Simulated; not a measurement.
# RbF3Nb, a composed functional: a self-consistent calculation at fixed positions

Program: an electronic-structure code (development build), plane waves with its own PAW datasets. The cell is a known structure type with other elements put in, then strained and with its atoms displaced. It was generated, and needn't be a real material.

## Input

Lengths are in Å, energies in eV and positions fractional. Keys for the starting density, mixing and convergence are left out.

```yaml
crystal:
  lattice:
    - [4.161899, 0.006145, 0.01669]
    - [0.006145, 4.206991, 0.086453]
    - [0.01669, 0.086453, 4.181205]
  atoms:
    - { symbol: Rb, position: [0.932488, 0.032764, 0.037303] }
    - { symbol: F, position: [0.554386, 0.449849, 0.013441] }
    - { symbol: F, position: [0.995398, 0.495396, 0.532315] }
    - { symbol: F, position: [0.525745, 0.040196, 0.517173] }
    - { symbol: Nb, position: [0.491055, 0.463908, 0.513467] }
kpoints:
  mp_grid: { grid: [4, 4, 4], shift: [0.0, 0.5, 0.0] }
magnetization:
  spin_polarized: false
scf:
  occupations: { method: fermi_dirac }
  lower_state_search: "off"
hamiltonian:
  pseudopotentials: { kind: paw }
  xc: { exchange: { pbe: 0.53, rpbe: 0.47 }, correlation: lyp }
basis:
  ecutwfc: 420
```

## Result

- Free energy: -10255.0621 eV per cell, -2051.0124 eV per atom (its zero depends on the PAW datasets)
- Energy extrapolated to zero smearing: -10254.9819 eV per cell
- Valence electrons: 43
- k-points at the start of the run: 32
- Spin: not polarised

Electrons near each atom are the smooth valence density's integral over a sphere (radii in Å: Rb 1.40, F 0.96, Nb 1.40). The spheres may overlap, only waves up to 11 Å⁻¹ are summed, and the values aren't ionic charges.

| Atom | Electrons |
|---|---|
| Rb 1 | 7.58 |
| F 2 | 6.80 |
| F 3 | 6.78 |
| F 4 | 6.87 |
| Nb 5 | 12.13 |

Long-wave Fourier components of the smooth valence density, as its integral over the cell times exp(-iG·r), in electrons:

| h k l | d, Å | Re | Im |
|---|---|---|---|
| 0 1 0 | 4.204 | -9.32 | -6.87 |
| 0 0 1 | 4.178 | -9.38 | 0.79 |
| 1 0 0 | 4.162 | -9.49 | 5.13 |
| 0 1 1 | 3.027 | 5.69 | -1.08 |
| 1 1 0 | 2.962 | 5.59 | 4.53 |
| 1 0 1 | 2.960 | 5.75 | 2.33 |
| 1 -1 0 | 2.954 | 3.50 | -2.55 |
| 1 0 -1 | 2.937 | 4.77 | 3.26 |
| 0 1 -1 | 2.905 | 5.27 | 2.08 |
| 1 1 1 | 2.457 | 11.5 | -4.80 |
| 1 -1 -1 | 2.439 | 10.1 | 2.06 |
| 1 -1 1 | 2.386 | 10.5 | -1.80 |
| 1 1 -1 | 2.378 | 11.5 | -0.55 |
| 0 2 0 | 2.102 | 17.0 | 1.66 |

This state isn't known to be the ground state.
